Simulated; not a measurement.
# Se4TiSr, r2SCAN with spin-orbit coupling: a self-consistent calculation at fixed positions

Program: an electronic-structure code (development build), plane waves with its own PAW datasets. The cell is a known structure type with other elements put in, at an estimated volume. It was generated, and needn't be a real material.

## Input

Lengths are in Å, energies in eV and positions fractional. Keys for the starting density, mixing and convergence are left out.

```yaml
crystal:
  lattice:
    - [6.329643, 0.0, 0.0]
    - [0.0, 3.807125, 0.0]
    - [0.0, 0.0, 6.433408]
  atoms:
    - { symbol: Se, position: [0.25, 0.0, 0.33] }
    - { symbol: Se, position: [0.75, 0.0, 0.67] }
    - { symbol: Ti, position: [0.0, 0.0, 0.0] }
    - { symbol: Se, position: [0.25, 0.5, 0.83] }
    - { symbol: Se, position: [0.75, 0.5, 0.17] }
    - { symbol: Sr, position: [0.0, 0.5, 0.5] }
kpoints:
  mp_grid: { grid: [3, 5, 3], shift: [0.5, 0.0, 0.0] }
magnetization:
  noncollinear: true
  spin_orbit: true
scf:
  occupations: { method: gaussian, width: 0.2588 }
hamiltonian:
  pseudopotentials: { kind: paw_fr }
  xc: r2scan
basis:
  ecutwfc: 500
```

## Result

- Free energy: -27957.8216 eV per cell, -4659.6369 eV per atom (its zero depends on the PAW datasets)
- Energy extrapolated to zero smearing: -27957.7335 eV per cell
- Valence electrons: 86
- k-points at the start of the run: 15
- Spin: spinor wavefunctions, with every site's spin moment under 0.01 μB

Electrons near each atom are the smooth valence density's integral over a sphere (radii in Å: Se 1.40, Ti 1.40, Sr 1.40). The spheres may overlap, only waves up to 11 Å⁻¹ are summed, and the values aren't ionic charges.

| Atom | Electrons |
|---|---|
| Se 1 | 15.02 |
| Se 2 | 15.02 |
| Ti 3 | 10.59 |
| Se 4 | 14.98 |
| Se 5 | 14.98 |
| Sr 6 | 8.49 |

Long-wave Fourier components of the smooth valence density, as its integral over the cell times exp(-iG·r), in electrons:

| h k l | d, Å | Re | Im |
|---|---|---|---|
| 0 0 1 | 6.433 | 2.25 | 0.00 |
| 1 0 0 | 6.330 | 18.4 | 0.00 |
| 1 0 1 | 4.512 | 2.28 | 0.00 |
| 1 0 -1 | 4.512 | 2.43 | 0.00 |
| 0 1 0 | 3.807 | 2.45 | 0.00 |
| 0 1 1 | 3.276 | -9.34 | 0.00 |
| 0 1 -1 | 3.276 | -9.34 | 0.00 |
| 1 1 0 | 3.263 | 2.48 | 0.00 |
| 1 -1 0 | 3.263 | 2.48 | 0.00 |
| 0 0 2 | 3.217 | -11.8 | 0.00 |
| 2 0 0 | 3.165 | -32.5 | 0.00 |
| 1 1 1 | 2.910 | -26.0 | 0.00 |
| 1 1 -1 | 2.910 | 48.8 | 0.00 |
| 1 -1 1 | 2.910 | -26.0 | 0.00 |

This state isn't known to be the ground state.
